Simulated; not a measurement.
# Si2Os2Ce, PBE: a self-consistent calculation at fixed positions

Program: an electronic-structure code (development build), plane waves with its own PAW datasets. The cell is a known structure type with other elements put in, at an estimated volume. It was generated, and needn't be a real material.

## Input

Lengths are in Å, energies in eV and positions fractional. Keys for the starting density, mixing and convergence are left out.

```yaml
crystal:
  lattice:
    - [0.0, 4.252562, 0.0]
    - [4.252562, 0.0, 0.0]
    - [2.126281, 2.126281, -5.044856]
  atoms:
    - { symbol: Si, position: [0.375, 0.375, 0.25] }
    - { symbol: Si, position: [0.625, 0.625, 0.75] }
    - { symbol: Os, position: [0.75, 0.25, 0.5] }
    - { symbol: Os, position: [0.25, 0.75, 0.5] }
    - { symbol: Ce, position: [0.0, 0.0, 0.0] }
kpoints:
  mp_grid: { grid: [5, 5, 4], shift: [0.0, 0.0, 0.5] }
magnetization:
  spin_polarized: false
scf:
  occupations: { method: fermi_dirac }
  lower_state_search: "off"
hamiltonian:
  pseudopotentials: { kind: paw }
  xc: pbe
basis:
  ecutwfc: 420
```

## Result

- Free energy: -30619.6726 eV per cell, -6123.9345 eV per atom (its zero depends on the PAW datasets)
- Energy extrapolated to zero smearing: -30619.5697 eV per cell
- Valence electrons: 52
- k-points at the start of the run: 30
- Spin: not polarised

Electrons near each atom are the smooth valence density's integral over a sphere (radii in Å: Si 1.40, Os 1.40, Ce 1.40). The spheres may overlap, only waves up to 11 Å⁻¹ are summed, and the values aren't ionic charges.

| Atom | Electrons |
|---|---|
| Si 1 | 3.83 |
| Si 2 | 3.83 |
| Os 3 | 14.92 |
| Os 4 | 14.92 |
| Ce 5 | 9.28 |

Long-wave Fourier components of the smooth valence density, as its integral over the cell times exp(-iG·r), in electrons:

| h k l | d, Å | Re | Im |
|---|---|---|---|
| 0 0 1 | 5.045 | -17.7 | 0.00 |
| 0 1 0 | 3.919 | 3.91 | 0.00 |
| 0 1 1 | 3.919 | 3.91 | 0.00 |
| 1 0 0 | 3.919 | 3.91 | 0.00 |
| 1 0 1 | 3.919 | 3.91 | 0.00 |
| 1 1 1 | 3.007 | -11.5 | 0.00 |
| 1 -1 0 | 3.007 | -11.5 | 0.00 |
| 0 1 2 | 2.638 | 4.51 | 0.00 |
| 0 1 -1 | 2.638 | 4.51 | 0.00 |
| 1 0 2 | 2.638 | 4.51 | 0.00 |
| 1 0 -1 | 2.638 | 4.51 | 0.00 |
| 1 1 0 | 2.583 | 18.5 | 0.00 |
| 1 1 2 | 2.583 | 18.5 | 0.00 |
| 1 -1 1 | 2.583 | 18.5 | 0.00 |

This state isn't known to be the ground state.
